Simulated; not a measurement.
# Sn4Yb, PBE: a self-consistent calculation at fixed positions

Program: an electronic-structure code (development build), plane waves with its own PAW datasets. The cell is a known structure type with other elements put in, then strained and with its atoms displaced. It was generated, and needn't be a real material.

## Input

Lengths are in Å, energies in eV and positions fractional. Keys for the starting density, mixing and convergence are left out.

```yaml
crystal:
  lattice:
    - [-0.015602, 4.837329, -0.226695]
    - [5.018796, -0.015602, -0.059793]
    - [2.574006, 2.685393, -5.982953]
  atoms:
    - { symbol: Sn, position: [0.407615, 0.416101, 0.260904] }
    - { symbol: Sn, position: [0.669706, 0.673643, 0.704407] }
    - { symbol: Yb, position: [0.978729, 0.980673, 0.986514] }
    - { symbol: Sn, position: [0.715233, 0.283153, 0.542586] }
    - { symbol: Sn, position: [0.242687, 0.766664, 0.499434] }
kpoints:
  mp_grid: { grid: [4, 4, 3], shift: [0.0, 0.0, 0.0] }
magnetization:
  spin_polarized: false
scf:
  occupations: { method: fermi_dirac }
  lower_state_search: "off"
hamiltonian:
  pseudopotentials: { kind: paw }
  xc: pbe
basis:
  ecutwfc: 420
```

## Result

- Free energy: -37890.1379 eV per cell, -7578.0276 eV per atom (its zero depends on the PAW datasets)
- Energy extrapolated to zero smearing: -37890.0757 eV per cell
- Valence electrons: 80
- k-points at the start of the run: 26
- Spin: not polarised

Electrons near each atom are the smooth valence density's integral over a sphere (radii in Å: Sn 1.40, Yb 1.40). The spheres may overlap, only waves up to 11 Å⁻¹ are summed, and the values aren't ionic charges.

| Atom | Electrons |
|---|---|
| Sn 1 | 12.34 |
| Sn 2 | 12.56 |
| Yb 3 | 21.93 |
| Sn 4 | 12.43 |
| Sn 5 | 12.47 |

Long-wave Fourier components of the smooth valence density, as its integral over the cell times exp(-iG·r), in electrons:

| h k l | d, Å | Re | Im |
|---|---|---|---|
| 0 0 1 | 5.819 | -6.34 | 4.41 |
| 0 1 1 | 4.650 | 10.7 | 5.19 |
| 1 0 1 | 4.610 | 5.37 | 6.07 |
| 0 1 0 | 4.567 | 4.23 | 6.72 |
| 1 0 0 | 4.313 | 3.56 | 5.78 |
| 1 -1 0 | 3.491 | 18.7 | -4.27 |
| 1 1 1 | 3.462 | 15.3 | 1.44 |
| 1 0 2 | 3.171 | 34.6 | 4.29 |
| 0 1 2 | 3.107 | 26.3 | 6.06 |
| 1 1 2 | 3.093 | 26.2 | 3.79 |
| 1 -1 1 | 3.063 | 30.3 | 3.84 |
| 0 1 -1 | 3.033 | 27.8 | -4.58 |
| 1 -1 -1 | 2.929 | 27.2 | 5.30 |
| 0 0 2 | 2.910 | 16.1 | -4.47 |

This state isn't known to be the ground state.
